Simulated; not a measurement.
# LiO4, a composed functional: a self-consistent calculation at fixed positions

Program: an electronic-structure code (development build), plane waves with its own PAW datasets. The system is an isolated atom, molecule or cluster in a periodic box.

## Input

Lengths are in Å, energies in eV and positions fractional. Keys for the starting density, mixing and convergence are left out.

```yaml
crystal:
  lattice:
    - [11.951142, 0.0, 0.0]
    - [0.0, 11.639993, 0.0]
    - [0.0, 0.0, 11.676187]
  atoms:
    - { symbol: Li, position: [0.476262008, 0.487585024, 0.536920951], spin: 1.0 }
    - { symbol: O, position: [0.380081957, 0.3762015, 0.607355417] }
    - { symbol: O, position: [0.457495795, 0.481630124, 0.392644583] }
    - { symbol: O, position: [0.619918043, 0.447561986, 0.569487469] }
    - { symbol: O, position: [0.449815835, 0.6237985, 0.594499171] }
kpoints:
  mp_grid: { grid: [1, 1, 1], shift: [0.0, 0.0, 0.0] }
magnetization:
  spin_polarized: true
scf:
  occupations: { method: fermi_dirac, width: 0.0303 }
hamiltonian:
  pseudopotentials: { kind: paw }
  xc: { exchange: r2scan, correlation: pbesol }
basis:
  ecutwfc: 500
```

## Result

- Free energy: -2466.8884 eV per cell, -493.3777 eV per atom (its zero depends on the PAW datasets)
- Energy extrapolated to zero smearing: -2466.8875 eV per cell
- Valence electrons: 27
- k-points at the start of the run: 1
- Spin: collinear
- Total spin moment of the cell: about 7.0 μB

Electrons near each atom are the smooth valence density's integral over a sphere (radii in Å: Li 1.40, O 0.95). The spheres may overlap, only waves up to 11 Å⁻¹ are summed, and the values aren't ionic charges. The spin moments are the program's own, from other spheres that don't overlap.

| Atom | Electrons | Spin moment, μB |
|---|---|---|
| Li 1 | 5.12 | -0.01 |
| O 2 | 5.13 | 1.50 |
| O 3 | 5.20 | 1.28 |
| O 4 | 5.16 | 1.40 |
| O 5 | 5.18 | 1.35 |

Long-wave Fourier components of the smooth valence density, as its integral over the cell times exp(-iG·r), in electrons:

| h k l | d, Å | Re | Im |
|---|---|---|---|
| 1 0 0 | 11.951 | -22.6 | -3.79 |
| 0 0 1 | 11.676 | -22.1 | 6.38 |
| 0 1 0 | 11.640 | -22.5 | -2.78 |
| 1 0 1 | 8.352 | 19.4 | -2.01 |
| 1 0 -1 | 8.352 | 17.6 | 7.08 |
| 1 1 0 | 8.338 | 18.5 | 3.48 |
| 1 -1 0 | 8.338 | 19.4 | 0.95 |
| 0 1 1 | 8.243 | 19.2 | -1.91 |
| 0 1 -1 | 8.243 | 17.9 | 6.32 |
| 1 1 1 | 6.786 | -15.3 | 0.03 |
| 1 1 -1 | 6.786 | -15.6 | -4.72 |
| 1 -1 1 | 6.786 | -15.9 | 2.74 |
| 1 -1 -1 | 6.786 | -15.6 | -3.46 |
| 2 0 0 | 5.976 | 12.3 | 6.84 |

This state isn't known to be the ground state.
